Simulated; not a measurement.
# O8W2Mn2, PBE: a self-consistent calculation at fixed positions

Program: an electronic-structure code (development build), plane waves with its own PAW datasets. The cell is disordered. It was generated, and needn't be a real material.

## Input

Lengths are in Å, energies in eV and positions fractional. Keys for the starting density, mixing and convergence are left out.

```yaml
crystal:
  lattice:
    - [5.284731, 0.758514, 0.297979]
    - [0.080365, 5.905998, 0.208174]
    - [0.663897, -0.487882, 4.915213]
  atoms:
    - { symbol: O, position: [0.386366, 0.362092, 0.522036] }
    - { symbol: O, position: [0.124477, 0.612446, 0.58362] }
    - { symbol: O, position: [0.4723, 0.075183, 0.909312] }
    - { symbol: O, position: [0.557946, 0.621019, 0.526117] }
    - { symbol: O, position: [0.612785, 0.320272, 0.759121] }
    - { symbol: O, position: [0.164309, 0.804717, 0.867617] }
    - { symbol: O, position: [0.993516, 0.861021, 0.224043] }
    - { symbol: O, position: [0.408519, 0.011619, 0.29797] }
    - { symbol: W, position: [0.206185, 0.444182, 0.102953] }
    - { symbol: W, position: [0.68529, 0.68993, 0.980207] }
    - { symbol: Mn, position: [0.743174, 0.215994, 0.182041] }
    - { symbol: Mn, position: [0.067318, 0.142895, 0.660002] }
kpoints:
  mp_grid: { grid: [4, 3, 4], shift: [0.0, 0.0, 0.5] }
magnetization:
  spin_polarized: false
scf:
  occupations: { method: gaussian, width: 0.0159 }
  lower_state_search: "off"
hamiltonian:
  pseudopotentials: { kind: paw }
  xc: pbe
basis:
  ecutwfc: 420
```

## Result

- Free energy: -33073.3605 eV per cell, -2756.1134 eV per atom (its zero depends on the PAW datasets)
- Energy extrapolated to zero smearing: -33073.3594 eV per cell
- Valence electrons: 106
- k-points at the start of the run: 24
- Spin: not polarised

Electrons near each atom are the smooth valence density's integral over a sphere (radii in Å: O 0.95, W 1.40, Mn 1.40). The spheres may overlap, only waves up to 11 Å⁻¹ are summed, and the values aren't ionic charges.

| Atom | Electrons |
|---|---|
| O 1 | 5.37 |
| O 2 | 5.34 |
| O 3 | 5.38 |
| O 4 | 5.31 |
| O 5 | 5.39 |
| O 6 | 5.34 |
| O 7 | 5.36 |
| O 8 | 5.36 |
| W 9 | 11.74 |
| W 10 | 11.65 |
| Mn 11 | 14.01 |
| Mn 12 | 13.84 |

Long-wave Fourier components of the smooth valence density, as its integral over the cell times exp(-iG·r), in electrons:

| h k l | d, Å | Re | Im |
|---|---|---|---|
| 0 1 0 | 5.813 | -2.07 | -12.0 |
| 1 0 0 | 5.190 | -1.11 | -2.97 |
| 0 0 1 | 4.889 | 9.77 | -0.02 |
| 1 1 0 | 4.248 | 7.29 | 3.65 |
| 1 0 1 | 3.941 | 5.59 | 13.3 |
| 0 1 -1 | 3.921 | 2.14 | 5.69 |
| 0 1 1 | 3.584 | -0.64 | 4.01 |
| 1 -1 0 | 3.580 | 3.55 | -0.26 |
| 1 1 1 | 3.351 | 5.39 | 6.05 |
| 1 0 -1 | 3.269 | -10.5 | 7.17 |
| 1 -1 1 | 3.180 | -5.35 | 10.9 |
| 1 1 -1 | 3.079 | -17.4 | 3.95 |
| 0 2 0 | 2.906 | -10.9 | -12.5 |
| 1 2 0 | 2.743 | 4.65 | -19.4 |

This state isn't known to be the ground state.
